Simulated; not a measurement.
# Lu2Ni4, PBE: a self-consistent calculation at fixed positions

Program: an electronic-structure code (development build), plane waves with its own PAW datasets. The cell is strained, with displaced atoms. It was generated, and needn't be a real material.

## Input

Lengths are in Å, energies in eV and positions fractional. Keys for the starting density, mixing and convergence are left out.

```yaml
crystal:
  lattice:
    - [-0.006478, 3.550463, 3.563012]
    - [3.563317, -0.00198, 3.558515]
    - [3.57562, 3.558269, -0.014284]
  atoms:
    - { symbol: Lu, position: [0.023665, 0.984177, 0.998723] }
    - { symbol: Lu, position: [0.263795, 0.229569, 0.270075] }
    - { symbol: Ni, position: [0.632059, 0.626126, 0.633419] }
    - { symbol: Ni, position: [0.157969, 0.622746, 0.614007] }
    - { symbol: Ni, position: [0.638487, 0.607554, 0.130025] }
    - { symbol: Ni, position: [0.613215, 0.128723, 0.622214] }
kpoints:
  mp_grid: { grid: [5, 5, 4], shift: [0.5, 0.5, 0.0] }
magnetization:
  spin_polarized: false
scf:
  occupations: { method: fermi_dirac }
  lower_state_search: "off"
hamiltonian:
  pseudopotentials: { kind: paw }
  xc: pbe
basis:
  ecutwfc: 420
```

## Result

- Free energy: -52826.5740 eV per cell, -8804.4290 eV per atom (its zero depends on the PAW datasets)
- Energy extrapolated to zero smearing: -52826.5029 eV per cell
- Valence electrons: 122
- k-points at the start of the run: 51
- Spin: not polarised

Electrons near each atom are the smooth valence density's integral over a sphere (radii in Å: Lu 1.40, Ni 1.38). The spheres may overlap, only waves up to 11 Å⁻¹ are summed, and the values aren't ionic charges.

| Atom | Electrons |
|---|---|
| Lu 1 | 23.02 |
| Lu 2 | 23.03 |
| Ni 3 | 17.81 |
| Ni 4 | 17.81 |
| Ni 5 | 17.80 |
| Ni 6 | 17.82 |

Long-wave Fourier components of the smooth valence density, as its integral over the cell times exp(-iG·r), in electrons:

| h k l | d, Å | Re | Im |
|---|---|---|---|
| 0 0 1 | 4.130 | -4.98 | 1.34 |
| 1 0 0 | 4.118 | -5.54 | -2.62 |
| 0 1 0 | 4.111 | -0.76 | 2.35 |
| 1 1 1 | 4.108 | 0.41 | -3.09 |
| 0 1 1 | 3.573 | -0.84 | 2.01 |
| 1 1 0 | 3.568 | 1.67 | -1.99 |
| 1 0 1 | 3.555 | 3.89 | 1.23 |
| 1 0 -1 | 2.531 | 31.0 | 3.07 |
| 1 1 2 | 2.522 | 30.4 | -0.92 |
| 0 1 -1 | 2.522 | 30.1 | 3.90 |
| 1 -1 0 | 2.518 | 29.9 | -8.37 |
| 1 2 1 | 2.518 | 30.5 | 2.29 |
| 2 1 1 | 2.515 | 30.7 | 0.98 |
| 0 1 2 | 2.158 | 30.1 | 31.1 |

This state isn't known to be the ground state.
